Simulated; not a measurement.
# Fe2As2Mn2, PBE: a self-consistent calculation at fixed positions

Program: an electronic-structure code (development build), plane waves with its own PAW datasets. The cell is strained, with displaced atoms. It was generated, and needn't be a real material.

## Input

Lengths are in Å, energies in eV and positions fractional. Keys for the starting density, mixing and convergence are left out.

```yaml
crystal:
  lattice:
    - [3.772026, 0.003669, -0.004454]
    - [0.003669, 3.703439, -0.005537]
    - [-0.007134, -0.008868, 6.015931]
  atoms:
    - { symbol: Fe, position: [0.99562, 0.994199, 0.993472] }
    - { symbol: Fe, position: [0.453664, 0.520491, 0.997053] }
    - { symbol: As, position: [0.982988, 0.543777, 0.760165] }
    - { symbol: As, position: [0.487642, 0.957228, 0.268772] }
    - { symbol: Mn, position: [0.910581, 0.539186, 0.358675] }
    - { symbol: Mn, position: [0.5354, 0.060373, 0.695372] }
kpoints:
  mp_grid: { grid: [5, 5, 3], shift: [0.5, 0.0, 0.0] }
magnetization:
  spin_polarized: false
scf:
  occupations: { method: fermi_dirac }
  lower_state_search: "off"
hamiltonian:
  pseudopotentials: { kind: paw }
  xc: pbe
basis:
  ecutwfc: 420
```

## Result

- Free energy: -26469.3265 eV per cell, -4411.5544 eV per atom (its zero depends on the PAW datasets)
- Energy extrapolated to zero smearing: -26469.1262 eV per cell
- Valence electrons: 92
- k-points at the start of the run: 38
- Spin: not polarised

Electrons near each atom are the smooth valence density's integral over a sphere (radii in Å: Fe 1.40, As 1.40, Mn 1.40). The spheres may overlap, only waves up to 11 Å⁻¹ are summed, and the values aren't ionic charges.

| Atom | Electrons |
|---|---|
| Fe 1 | 16.22 |
| Fe 2 | 16.21 |
| As 3 | 14.71 |
| As 4 | 14.45 |
| Mn 5 | 14.49 |
| Mn 6 | 14.52 |

Long-wave Fourier components of the smooth valence density, as its integral over the cell times exp(-iG·r), in electrons:

| h k l | d, Å | Re | Im |
|---|---|---|---|
| 0 0 1 | 6.016 | 15.4 | 3.19 |
| 1 0 0 | 3.772 | -1.01 | 5.91 |
| 0 1 0 | 3.703 | -0.38 | 6.76 |
| 1 0 -1 | 3.199 | -0.22 | -11.4 |
| 1 0 1 | 3.192 | 0.50 | -3.42 |
| 0 1 -1 | 3.158 | -4.19 | 3.63 |
| 0 1 1 | 3.150 | 7.19 | -0.64 |
| 0 0 2 | 3.008 | -6.97 | 8.69 |
| 1 1 0 | 2.645 | -13.6 | 3.30 |
| 1 -1 0 | 2.640 | -13.2 | -5.88 |
| 1 1 -1 | 2.425 | 39.3 | 2.88 |
| 1 1 1 | 2.418 | 16.5 | 2.61 |
| 1 -1 1 | 2.418 | 27.2 | 5.52 |
| 1 -1 -1 | 2.417 | 25.2 | 10.7 |

This state isn't known to be the ground state.
